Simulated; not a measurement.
# Tb2S2O5Bi2, PBE: a self-consistent calculation at fixed positions

Program: an electronic-structure code (development build), plane waves with its own PAW datasets. The cell is a known structure type with other elements put in, then strained and with its atoms displaced. It was generated, and needn't be a real material.

## Input

Lengths are in Å, energies in eV and positions fractional. Keys for the starting density, mixing and convergence are left out.

```yaml
crystal:
  lattice:
    - [-0.074408, 4.040281, -0.162209]
    - [3.916641, -0.074408, -0.014314]
    - [1.964331, 2.47267, -12.338213]
  atoms:
    - { symbol: Tb, position: [0.181375, 0.160613, 0.669352] }
    - { symbol: Tb, position: [0.822162, 0.858049, 0.326653] }
    - { symbol: S, position: [0.656632, 0.697666, 0.591733] }
    - { symbol: S, position: [0.274589, 0.304938, 0.42259] }
    - { symbol: O, position: [0.076871, 0.568381, 0.81222] }
    - { symbol: O, position: [0.56787, 0.096939, 0.807458] }
    - { symbol: O, position: [0.941482, 0.402465, 0.199406] }
    - { symbol: O, position: [0.381223, 0.890339, 0.192607] }
    - { symbol: Bi, position: [0.580311, 0.585539, 0.858848] }
    - { symbol: Bi, position: [0.425712, 0.395538, 0.159256] }
    - { symbol: O, position: [0.480567, 0.466584, 0.00555] }
kpoints:
  mp_grid: { grid: [5, 5, 2], shift: [0.0, 0.0, 0.0] }
magnetization:
  spin_polarized: false
scf:
  occupations: { method: fermi_dirac }
  lower_state_search: "off"
hamiltonian:
  pseudopotentials: { kind: paw }
  xc: pbe
basis:
  ecutwfc: 420
```

## Result

- Free energy: -49312.3849 eV per cell, -4482.9441 eV per atom (its zero depends on the PAW datasets)
- Energy extrapolated to zero smearing: -49311.5392 eV per cell
- Valence electrons: 110
- k-points at the start of the run: 26
- Spin: not polarised

Electrons near each atom are the smooth valence density's integral over a sphere (radii in Å: Tb 1.40, S 1.32, O 0.95, Bi 1.40). The spheres may overlap, only waves up to 11 Å⁻¹ are summed, and the values aren't ionic charges.

| Atom | Electrons |
|---|---|
| Tb 1 | 16.73 |
| Tb 2 | 16.74 |
| S 3 | 5.28 |
| S 4 | 5.24 |
| O 5 | 5.73 |
| O 6 | 5.73 |
| O 7 | 5.80 |
| O 8 | 5.81 |
| Bi 9 | 13.64 |
| Bi 10 | 13.67 |
| O 11 | 5.98 |

Long-wave Fourier components of the smooth valence density, as its integral over the cell times exp(-iG·r), in electrons:

| h k l | d, Å | Re | Im |
|---|---|---|---|
| 0 0 1 | 12.220 | 3.60 | -1.07 |
| 0 0 2 | 6.110 | -32.2 | 0.23 |
| 0 0 3 | 4.073 | -3.81 | 4.72 |
| 1 0 1 | 4.027 | -8.75 | -1.33 |
| 1 0 0 | 3.925 | -12.6 | -2.96 |
| 0 1 1 | 3.871 | -12.0 | -1.52 |
| 0 1 0 | 3.860 | -8.43 | -3.45 |
| 1 0 2 | 3.732 | -31.7 | 1.35 |
| 0 1 2 | 3.541 | -30.0 | -0.01 |
| 0 1 -1 | 3.515 | -26.9 | 0.82 |
| 1 0 -1 | 3.501 | -26.6 | 1.47 |
| 1 0 3 | 3.239 | 9.62 | 0.48 |
| 0 1 3 | 3.070 | 12.1 | -1.60 |
| 0 0 4 | 3.055 | -17.6 | 2.07 |

This state isn't known to be the ground state.
